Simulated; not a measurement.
# Sn, PBE: a self-consistent calculation at fixed positions

Program: an electronic-structure code (development build), plane waves with its own PAW datasets. The system is an isolated atom, molecule or cluster in a periodic box.

## Input

Lengths are in Å, energies in eV and positions fractional. Keys for the starting density, mixing and convergence are left out.

```yaml
crystal:
  lattice:
    - [10.749372, 0.0, 0.0]
    - [0.0, 10.215814, 0.0]
    - [0.0, 0.0, 10.393033]
  atoms:
    - { symbol: Sn, position: [0.5, 0.5, 0.5], spin: 2.0 }
kpoints:
  mp_grid: { grid: [1, 1, 1], shift: [0.0, 0.0, 0.0] }
magnetization:
  spin_polarized: true
scf:
  occupations: { method: fermi_dirac }
hamiltonian:
  pseudopotentials: { kind: paw }
  xc: pbe
basis:
  ecutwfc: 420
```

## Result

- Free energy: -6021.2130 eV per cell, -6021.2130 eV per atom (its zero depends on the PAW datasets)
- Energy extrapolated to zero smearing: -6021.1175 eV per cell
- Valence electrons: 14
- k-points at the start of the run: 1
- Spin: collinear
- Total spin moment of the cell: about 2.0 μB

Electrons near each atom are the smooth valence density's integral over a sphere (radii in Å: Sn 1.40). The spheres may overlap, only waves up to 11 Å⁻¹ are summed, and the values aren't ionic charges. The spin moments are the program's own, from other spheres that don't overlap.

| Atom | Electrons | Spin moment, μB |
|---|---|---|
| Sn 1 | 11.97 | 2.00 |

Long-wave Fourier components of the smooth valence density, as its integral over the cell times exp(-iG·r), in electrons:

| h k l | d, Å | Re | Im |
|---|---|---|---|
| 1 0 0 | 10.749 | -13.2 | 0.00 |
| 0 0 1 | 10.393 | -13.2 | 0.00 |
| 0 1 0 | 10.216 | -13.2 | 0.00 |
| 1 0 1 | 7.472 | 12.5 | 0.00 |
| 1 0 -1 | 7.472 | 12.5 | 0.00 |
| 1 1 0 | 7.405 | 12.5 | 0.00 |
| 1 -1 0 | 7.405 | 12.5 | 0.00 |
| 0 1 1 | 7.285 | 12.4 | 0.00 |
| 0 1 -1 | 7.285 | 12.4 | 0.00 |
| 1 1 1 | 6.031 | -11.8 | 0.00 |
| 1 1 -1 | 6.031 | -11.8 | 0.00 |
| 1 -1 1 | 6.031 | -11.8 | 0.00 |
| 1 -1 -1 | 6.031 | -11.8 | 0.00 |
| 2 0 0 | 5.375 | 11.4 | 0.00 |

This state isn't known to be the ground state.
